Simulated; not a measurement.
# ScHf7O16, r2SCAN: a self-consistent calculation at fixed positions

Program: an electronic-structure code (development build), plane waves with its own PAW datasets. The cell is a crystal's, with a point defect. It was generated, and needn't be a real material.

## Input

Lengths are in Å, energies in eV and positions fractional. Keys for the starting density, mixing and convergence are left out.

```yaml
crystal:
  lattice:
    - [0.0, 5.10269385, 5.10269385]
    - [5.10269385, 0.0, 5.10269385]
    - [5.10269385, 5.10269385, 0.0]
  atoms:
    - { symbol: Sc, position: [0.0, 0.0, 0.0] }
    - { symbol: Hf, position: [0.0, 0.0, 0.5] }
    - { symbol: Hf, position: [0.0, 0.5, 0.0] }
    - { symbol: Hf, position: [0.0, 0.5, 0.5] }
    - { symbol: Hf, position: [0.5, 0.0, 0.0] }
    - { symbol: Hf, position: [0.5, 0.0, 0.5] }
    - { symbol: Hf, position: [0.5, 0.5, 0.0] }
    - { symbol: Hf, position: [0.5, 0.5, 0.5] }
    - { symbol: O, position: [0.122895124, 0.122895124, 0.122895124], spin: 0.125 }
    - { symbol: O, position: [0.122895124, 0.122895124, 0.631314627], spin: 0.125 }
    - { symbol: O, position: [0.122895124, 0.631314627, 0.122895124], spin: 0.125 }
    - { symbol: O, position: [0.125, 0.625, 0.625] }
    - { symbol: O, position: [0.631314627, 0.122895124, 0.122895124], spin: 0.125 }
    - { symbol: O, position: [0.625, 0.125, 0.625] }
    - { symbol: O, position: [0.625, 0.625, 0.125] }
    - { symbol: O, position: [0.625, 0.625, 0.625] }
    - { symbol: O, position: [0.375, 0.375, 0.375] }
    - { symbol: O, position: [0.375, 0.375, 0.875] }
    - { symbol: O, position: [0.375, 0.875, 0.375] }
    - { symbol: O, position: [0.368685373, 0.877104876, 0.877104876], spin: 0.125 }
    - { symbol: O, position: [0.875, 0.375, 0.375] }
    - { symbol: O, position: [0.877104876, 0.368685373, 0.877104876], spin: 0.125 }
    - { symbol: O, position: [0.877104876, 0.877104876, 0.368685373], spin: 0.125 }
    - { symbol: O, position: [0.877104876, 0.877104876, 0.877104876], spin: 0.125 }
kpoints:
  mp_grid: { grid: [3, 3, 3], shift: [0.0, 0.0, 0.0] }
magnetization:
  spin_polarized: true
scf:
  occupations: { method: fermi_dirac, width: 0.0717 }
hamiltonian:
  pseudopotentials: { kind: paw }
  xc: r2scan
basis:
  ecutwfc: 500
```

## Result

- Free energy: -121413.9987 eV per cell, -5058.9166 eV per atom (its zero depends on the PAW datasets)
- Energy extrapolated to zero smearing: -121413.9712 eV per cell
- Valence electrons: 289
- k-points at the start of the run: 4
- Spin: collinear, with every site's spin moment under 0.01 μB

Electrons near each atom are the smooth valence density's integral over a sphere (radii in Å: Sc 1.40, Hf 1.40, O 0.95). The spheres may overlap, only waves up to 11 Å⁻¹ are summed, and the values aren't ionic charges.

| Atom | Electrons |
|---|---|
| Sc 1 | 9.92 |
| Hf 2 | 24.00 |
| Hf 3 | 24.00 |
| Hf 4 | 24.00 |
| Hf 5 | 24.00 |
| Hf 6 | 24.00 |
| Hf 7 | 24.00 |
| Hf 8 | 24.03 |
| O 9 | 5.80 |
| O 10 | 5.80 |
| O 11 | 5.80 |
| O 12 | 5.83 |
| O 13 | 5.80 |
| O 14 | 5.83 |
| O 15 | 5.83 |
| O 16 | 5.83 |
| O 17 | 5.83 |
| O 18 | 5.83 |
| O 19 | 5.83 |
| O 20 | 5.80 |
| O 21 | 5.83 |
| O 22 | 5.80 |
| O 23 | 5.80 |
| O 24 | 5.80 |

Long-wave Fourier components of the smooth valence density, as its integral over the cell times exp(-iG·r), in electrons:

| h k l | d, Å | Re | Im |
|---|---|---|---|
| 0 0 1 | 5.892 | -13.0 | 0.00 |
| 0 1 0 | 5.892 | -13.0 | 0.00 |
| 1 0 0 | 5.892 | -13.0 | 0.00 |
| 1 1 1 | 5.892 | -13.0 | 0.00 |
| 0 1 1 | 5.103 | -12.1 | 0.00 |
| 1 0 1 | 5.103 | -12.1 | 0.00 |
| 1 1 0 | 5.103 | -12.1 | 0.00 |
| 0 1 -1 | 3.608 | -12.0 | 0.00 |
| 1 0 -1 | 3.608 | -12.0 | 0.00 |
| 1 1 2 | 3.608 | -12.0 | 0.00 |
| 1 2 1 | 3.608 | -12.0 | 0.00 |
| 1 -1 0 | 3.608 | -12.0 | 0.00 |
| 2 1 1 | 3.608 | -12.0 | 0.00 |
| 0 1 2 | 3.077 | -11.0 | 0.00 |

This state isn't known to be the ground state.
